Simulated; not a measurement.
# Er2In2Cr4, r2SCAN: a self-consistent calculation at fixed positions

Program: an electronic-structure code (development build), plane waves with its own PAW datasets. The cell is a known structure type with other elements put in, at an estimated volume. It was generated, and needn't be a real material.

## Input

Lengths are in Å, energies in eV and positions fractional. Keys for the starting density, mixing and convergence are left out.

```yaml
crystal:
  lattice:
    - [2.212901, 3.832852, 0.0]
    - [-2.212901, 3.832852, 0.0]
    - [0.0, 0.0, 8.913543]
  atoms:
    - { symbol: Er, position: [0.3333, 0.3334, 0.25] }
    - { symbol: Er, position: [0.6666, 0.6667, 0.75] }
    - { symbol: In, position: [0.0, 0.0, 0.0] }
    - { symbol: In, position: [0.0, 0.0, 0.5] }
    - { symbol: Cr, position: [0.3333, 0.3334, 0.5773] }
    - { symbol: Cr, position: [0.6666, 0.6667, 0.0773] }
    - { symbol: Cr, position: [0.3333, 0.3334, 0.9227] }
    - { symbol: Cr, position: [0.6667, 0.6667, 0.4227] }
kpoints:
  mp_grid: { grid: [5, 5, 2], shift: [0.0, 0.0, 0.5] }
magnetization:
  spin_polarized: false
scf:
  occupations: { method: fermi_dirac }
  lower_state_search: standard
hamiltonian:
  pseudopotentials: { kind: paw }
  xc: r2scan
basis:
  ecutwfc: 500
```

## Result

- Free energy: -48941.0871 eV per cell, -6117.6359 eV per atom (its zero depends on the PAW datasets)
- Energy extrapolated to zero smearing: -48940.5615 eV per cell
- Valence electrons: 126
- k-points at the start of the run: 25
- Spin: not polarised

Electrons near each atom are the smooth valence density's integral over a sphere (radii in Å: Er 1.40, In 1.40, Cr 1.40). The spheres may overlap, only waves up to 11 Å⁻¹ are summed, and the values aren't ionic charges.

| Atom | Electrons |
|---|---|
| Er 1 | 20.07 |
| Er 2 | 20.07 |
| In 3 | 11.85 |
| In 4 | 11.85 |
| Cr 5 | 13.33 |
| Cr 6 | 13.33 |
| Cr 7 | 13.33 |
| Cr 8 | 13.33 |

Long-wave Fourier components of the smooth valence density, as its integral over the cell times exp(-iG·r), in electrons:

| h k l | d, Å | Re | Im |
|---|---|---|---|
| 0 0 2 | 4.457 | 10.4 | 0.00 |
| 0 1 0 | 3.833 | -20.0 | 0.01 |
| 1 0 0 | 3.833 | -20.0 | -0.01 |
| 1 1 0 | 3.833 | -20.0 | 0.00 |
| 0 1 1 | 3.521 | -10.9 | 0.00 |
| 0 1 -1 | 3.521 | 10.9 | 0.00 |
| 1 0 1 | 3.521 | -10.9 | -0.01 |
| 1 0 -1 | 3.521 | 10.9 | 0.00 |
| 1 1 1 | 3.521 | 10.9 | 0.00 |
| 1 1 -1 | 3.521 | -10.9 | -0.01 |
| 0 1 2 | 2.906 | 18.6 | 0.00 |
| 0 1 -2 | 2.906 | 18.6 | 0.00 |
| 1 0 2 | 2.906 | 18.6 | 0.01 |
| 1 0 -2 | 2.906 | 18.6 | 0.00 |

This state isn't known to be the ground state.
